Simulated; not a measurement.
# B2Co3Hf, a composed functional: a self-consistent calculation at fixed positions

Program: an electronic-structure code (development build), plane waves with its own PAW datasets. The cell is strained, with displaced atoms. It was generated, and needn't be a real material.

## Input

Lengths are in Å, energies in eV and positions fractional. Keys for the starting density, mixing and convergence are left out.

```yaml
crystal:
  lattice:
    - [2.427492, 4.328744, 0.116694]
    - [-2.41567, 4.321918, -0.088388]
    - [0.128642, 0.010251, 3.084889]
  atoms:
    - { symbol: B, position: [0.334086, 0.363848, 0.985848] }
    - { symbol: B, position: [0.686361, 0.641522, 0.008411] }
    - { symbol: Co, position: [0.48996, 0.533184, 0.467807] }
    - { symbol: Co, position: [0.486674, 0.026657, 0.549584] }
    - { symbol: Co, position: [0.984415, 0.518235, 0.528136] }
    - { symbol: Hf, position: [0.985264, 0.00102, 0.990382] }
kpoints:
  mp_grid: { grid: [3, 3, 4], shift: [0, 0, 0] }
magnetization:
  spin_polarized: false
scf:
  occupations: { method: fermi_dirac }
hamiltonian:
  pseudopotentials: { kind: paw }
  xc:
    exchange: hjs_pbesol
    correlation: pbesol
    exx: { coeff: 0.228, omega: 0.291 }
basis:
  ecutwfc: 420
```

## Result

The hybrid ran on the mesh above. Its free energy and density were then corrected to a 4×4×6 mesh, by adding the change that a PBEsol run showed between the two meshes.

- Free energy: -31235.3387 eV per cell, -5205.8898 eV per atom (its zero depends on the PAW datasets)
- Valence electrons: 83
- k-points at the start of the run: 19
- Spin: not polarised

Electrons near each atom are the smooth valence density's integral over a sphere (radii in Å: B 1.15, Co 1.39, Hf 1.40). The spheres may overlap, only waves up to 11 Å⁻¹ are summed, and the values aren't ionic charges.

| Atom | Electrons |
|---|---|
| B 1 | 3.03 |
| B 2 | 3.13 |
| Co 3 | 17.61 |
| Co 4 | 17.40 |
| Co 5 | 17.60 |
| Hf 6 | 23.84 |

Long-wave Fourier components of the smooth valence density, as its integral over the cell times exp(-iG·r), in electrons:

| h k l | d, Å | Re | Im |
|---|---|---|---|
| 1 1 0 | 4.325 | 4.49 | 1.29 |
| 1 0 0 | 4.222 | 4.34 | 1.34 |
| 0 1 0 | 4.213 | 3.83 | 2.15 |
| 0 0 1 | 3.077 | -17.0 | 4.78 |
| 1 0 1 | 2.582 | 25.5 | 3.76 |
| 0 1 -1 | 2.572 | 24.7 | -6.59 |
| 1 1 1 | 2.515 | 24.4 | -5.06 |
| 1 1 -1 | 2.499 | 26.1 | 8.80 |
| 2 1 0 | 2.478 | 5.25 | 2.38 |
| 1 2 0 | 2.473 | 6.27 | 6.33 |
| 1 -1 0 | 2.415 | 5.30 | -0.85 |
| 0 1 1 | 2.406 | 25.4 | 2.67 |
| 1 0 -1 | 2.401 | 24.2 | 0.24 |
| 2 2 0 | 2.163 | 42.1 | -2.58 |

This state isn't known to be the ground state.
